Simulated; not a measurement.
# Fe2O8C4, PBE: a self-consistent calculation at fixed positions

Program: an electronic-structure code (development build), plane waves with its own PAW datasets. The cell is a crystal's, with a point defect. It was generated, and needn't be a real material.

## Input

Lengths are in Å, energies in eV and positions fractional. Keys for the starting density, mixing and convergence are left out.

```yaml
crystal:
  lattice:
    - [2.687528, -0.00429, 0.002092]
    - [1.350844, -4.416109, -0.01585]
    - [-0.007074, -0.034617, -9.083122]
  atoms:
    - { symbol: Fe, position: [0.16474, 0.780566, 0.76126] }
    - { symbol: Fe, position: [0.873516, 0.1947, 0.252663] }
    - { symbol: O, position: [0.37663, 0.328733, 0.910126] }
    - { symbol: C, position: [0.570379, 0.751158, 0.433269] }
    - { symbol: C, position: [0.630941, 0.690464, 0.066967] }
    - { symbol: C, position: [0.360593, 0.311491, 0.558248] }
    - { symbol: O, position: [0.031036, 0.980209, 0.010133] }
    - { symbol: O, position: [0.900283, 0.989741, 0.459656] }
    - { symbol: C, position: [0.458582, 0.057751, 0.741282] }
    - { symbol: O, position: [0.537196, 0.892761, 0.244391] }
    - { symbol: O, position: [0.282054, 0.5098, 0.363729] }
    - { symbol: O, position: [0.700168, 0.533808, 0.897668] }
    - { symbol: O, position: [0.680725, 0.541131, 0.618874] }
    - { symbol: O, position: [0.310072, 0.451908, 0.109605] }
kpoints:
  mp_grid: { grid: [7, 4, 2], shift: [0.5, 0.0, 0.5] }
magnetization:
  spin_polarized: false
scf:
  occupations: { method: fermi_dirac }
  lower_state_search: "off"
hamiltonian:
  pseudopotentials: { kind: paw }
  xc: pbe
basis:
  ecutwfc: 420
```

## Result

- Free energy: -14467.9718 eV per cell, -1033.4266 eV per atom (its zero depends on the PAW datasets)
- Energy extrapolated to zero smearing: -14467.8236 eV per cell
- Valence electrons: 96
- k-points at the start of the run: 28
- Spin: not polarised

Electrons near each atom are the smooth valence density's integral over a sphere (radii in Å: Fe 1.40, O 0.95, C 1.06). The spheres may overlap, only waves up to 11 Å⁻¹ are summed, and the values aren't ionic charges.

| Atom | Electrons |
|---|---|
| Fe 1 | 16.70 |
| Fe 2 | 16.26 |
| O 3 | 5.57 |
| C 4 | 3.56 |
| C 5 | 3.53 |
| C 6 | 3.37 |
| O 7 | 5.42 |
| O 8 | 5.60 |
| C 9 | 3.77 |
| O 10 | 5.65 |
| O 11 | 5.60 |
| O 12 | 5.73 |
| O 13 | 5.62 |
| O 14 | 5.63 |

Long-wave Fourier components of the smooth valence density, as its integral over the cell times exp(-iG·r), in electrons:

| h k l | d, Å | Re | Im |
|---|---|---|---|
| 0 0 1 | 9.083 | 3.50 | -3.14 |
| 0 0 2 | 4.542 | -15.1 | 5.90 |
| 0 1 0 | 4.414 | -0.02 | 3.19 |
| 0 1 1 | 3.982 | -19.8 | -6.43 |
| 0 1 -1 | 3.958 | 15.1 | 3.83 |
| 0 1 2 | 3.177 | -7.99 | -1.27 |
| 0 1 -2 | 3.153 | -6.84 | -2.71 |
| 0 0 3 | 3.028 | 0.54 | 1.80 |
| 1 1 0 | 2.573 | 19.6 | 2.04 |
| 1 0 0 | 2.569 | 2.48 | -1.98 |
| 0 1 3 | 2.506 | 20.4 | -3.82 |
| 0 1 -3 | 2.488 | -22.9 | 2.54 |
| 1 1 1 | 2.476 | -1.55 | 0.15 |
| 1 1 -1 | 2.475 | 2.84 | -0.77 |

This state isn't known to be the ground state.
